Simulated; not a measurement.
# Co2F4, a composed functional: a self-consistent calculation at fixed positions

Program: an electronic-structure code (development build), plane waves with its own PAW datasets. The cell is strained, with displaced atoms. It was generated, and needn't be a real material.

## Input

Lengths are in Å, energies in eV and positions fractional. Keys for the starting density, mixing and convergence are left out.

```yaml
crystal:
  lattice:
    - [4.808665, -0.012936, -0.020908]
    - [-0.012936, 4.829836, -0.00445]
    - [-0.014169, -0.003016, 3.277927]
  atoms:
    - { symbol: Co, position: [0.991618, 0.99659, 0.99011] }
    - { symbol: Co, position: [0.51369, 0.500366, 0.482446] }
    - { symbol: F, position: [0.301372, 0.310951, 0.996816] }
    - { symbol: F, position: [0.198685, 0.803419, 0.503856] }
    - { symbol: F, position: [0.692264, 0.691838, 0.010212] }
    - { symbol: F, position: [0.803473, 0.193531, 0.501321] }
kpoints:
  mp_grid: { grid: [4, 4, 6], shift: [0.0, 0.0, 0.0] }
magnetization:
  spin_polarized: false
scf:
  occupations: { method: fermi_dirac }
  lower_state_search: "off"
hamiltonian:
  pseudopotentials: { kind: paw }
  xc: { exchange: { pbe: 0.14, rpbe: 0.86 }, correlation: lda }
basis:
  ecutwfc: 420
```

## Result

- Free energy: -13595.3386 eV per cell, -2265.8898 eV per atom (its zero depends on the PAW datasets)
- Energy extrapolated to zero smearing: -13595.2279 eV per cell
- Valence electrons: 62
- k-points at the start of the run: 52
- Spin: not polarised

Electrons near each atom are the smooth valence density's integral over a sphere (radii in Å: Co 1.39, F 0.96). The spheres may overlap, only waves up to 11 Å⁻¹ are summed, and the values aren't ionic charges.

| Atom | Electrons |
|---|---|
| Co 1 | 16.22 |
| Co 2 | 16.30 |
| F 3 | 6.70 |
| F 4 | 6.70 |
| F 5 | 6.72 |
| F 6 | 6.71 |

Long-wave Fourier components of the smooth valence density, as the integral over the cell of the density times exp(-iG·r), in electrons:

| h k l | d, Å | Re | Im |
|---|---|---|---|
| 0 1 0 | 4.830 | -0.35 | 0.42 |
| 1 0 0 | 4.809 | -0.12 | 1.88 |
| 1 -1 0 | 3.417 | 28.8 | -0.21 |
| 1 1 0 | 3.398 | 29.0 | -0.24 |
| 0 0 1 | 3.278 | 0.04 | -0.69 |
| 1 0 -1 | 2.719 | 16.2 | -2.64 |
| 0 1 -1 | 2.715 | 16.1 | -1.97 |
| 0 1 1 | 2.710 | 16.7 | 2.40 |
| 1 0 1 | 2.697 | 17.3 | 1.73 |
| 0 2 0 | 2.415 | 7.92 | 0.40 |
| 2 0 0 | 2.404 | 7.12 | -0.93 |
| 1 -1 -1 | 2.371 | 16.8 | 2.27 |
| 1 1 -1 | 2.368 | -15.9 | 1.89 |
| 1 -1 1 | 2.360 | 16.6 | 0.55 |

This state isn't known to be the ground state. Spin polarisation was switched off, and a magnetic state may lie much lower.
